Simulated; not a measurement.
# Pt4Cd4Sr3Y, r2SCAN: a self-consistent calculation at fixed positions

Program: an electronic-structure code (development build), plane waves with its own PAW datasets. The cell is a crystal's, with a point defect. It was generated, and needn't be a real material.

## Input

Lengths are in Å, energies in eV and positions fractional. Keys for the starting density, mixing and convergence are left out.

```yaml
crystal:
  lattice:
    - [7.682091, -0.016436, 0.047084]
    - [-0.009715, 4.536208, -0.031096]
    - [0.053695, -0.059993, 8.753768]
  atoms:
    - { symbol: Pt, position: [0.266166, 0.244736, 0.371885] }
    - { symbol: Pt, position: [0.232507, 0.75161, 0.88383] }
    - { symbol: Pt, position: [0.76554, 0.251138, 0.098124] }
    - { symbol: Pt, position: [0.720285, 0.744474, 0.613729] }
    - { symbol: Cd, position: [0.138318, 0.2576, 0.067879] }
    - { symbol: Cd, position: [0.354242, 0.731936, 0.568245] }
    - { symbol: Cd, position: [0.640074, 0.235198, 0.435274] }
    - { symbol: Cd, position: [0.851263, 0.744125, 0.937161] }
    - { symbol: Sr, position: [0.02079, 0.262306, 0.67478] }
    - { symbol: Sr, position: [0.47698, 0.751263, 0.182927] }
    - { symbol: Sr, position: [0.523053, 0.249943, 0.824309] }
    - { symbol: "Y", position: [0.973244, 0.76356, 0.308212] }
kpoints:
  mp_grid: { grid: [3, 4, 2], shift: [0.5, 0.5, 0.0] }
magnetization:
  spin_polarized: false
scf:
  occupations: { method: fermi_dirac }
  lower_state_search: "off"
hamiltonian:
  pseudopotentials: { kind: paw }
  xc: r2scan
basis:
  ecutwfc: 500
```

## Result

- Free energy: -97753.5648 eV per cell, -8146.1304 eV per atom (its zero depends on the PAW datasets)
- Energy extrapolated to zero smearing: -97753.4686 eV per cell
- Valence electrons: 193
- k-points at the start of the run: 12
- Spin: not polarised

Electrons near each atom are the smooth valence density's integral over a sphere (radii in Å: Pt 1.40, Cd 1.40, Sr 1.40, Y 1.40). The spheres may overlap, only waves up to 11 Å⁻¹ are summed, and the values aren't ionic charges.

| Atom | Electrons |
|---|---|
| Pt 1 | 16.92 |
| Pt 2 | 16.94 |
| Pt 3 | 16.98 |
| Pt 4 | 16.94 |
| Cd 5 | 18.79 |
| Cd 6 | 18.76 |
| Cd 7 | 18.76 |
| Cd 8 | 18.80 |
| Sr 9 | 8.02 |
| Sr 10 | 8.04 |
| Sr 11 | 8.05 |
| Y 12 | 8.62 |

Long-wave Fourier components of the smooth valence density, as its integral over the cell times exp(-iG·r), in electrons:

| h k l | d, Å | Re | Im |
|---|---|---|---|
| 0 0 1 | 8.753 | 2.10 | -1.18 |
| 1 0 0 | 7.682 | -0.60 | 0.62 |
| 1 0 1 | 5.809 | 31.6 | -0.75 |
| 1 0 -1 | 5.739 | 34.6 | 3.44 |
| 0 1 0 | 4.536 | -1.54 | 0.69 |
| 0 0 2 | 4.376 | 34.3 | -0.41 |
| 0 1 -1 | 4.050 | 37.3 | 1.43 |
| 0 1 1 | 4.005 | -38.9 | -4.06 |
| 1 -1 0 | 3.913 | -0.44 | 2.37 |
| 1 1 0 | 3.899 | -0.71 | 0.93 |
| 2 0 0 | 3.841 | -42.1 | -2.57 |
| 1 0 2 | 3.823 | 12.6 | 5.61 |
| 1 0 -2 | 3.783 | -13.3 | 6.57 |
| 1 -1 1 | 3.596 | 1.58 | -4.82 |

This state isn't known to be the ground state.
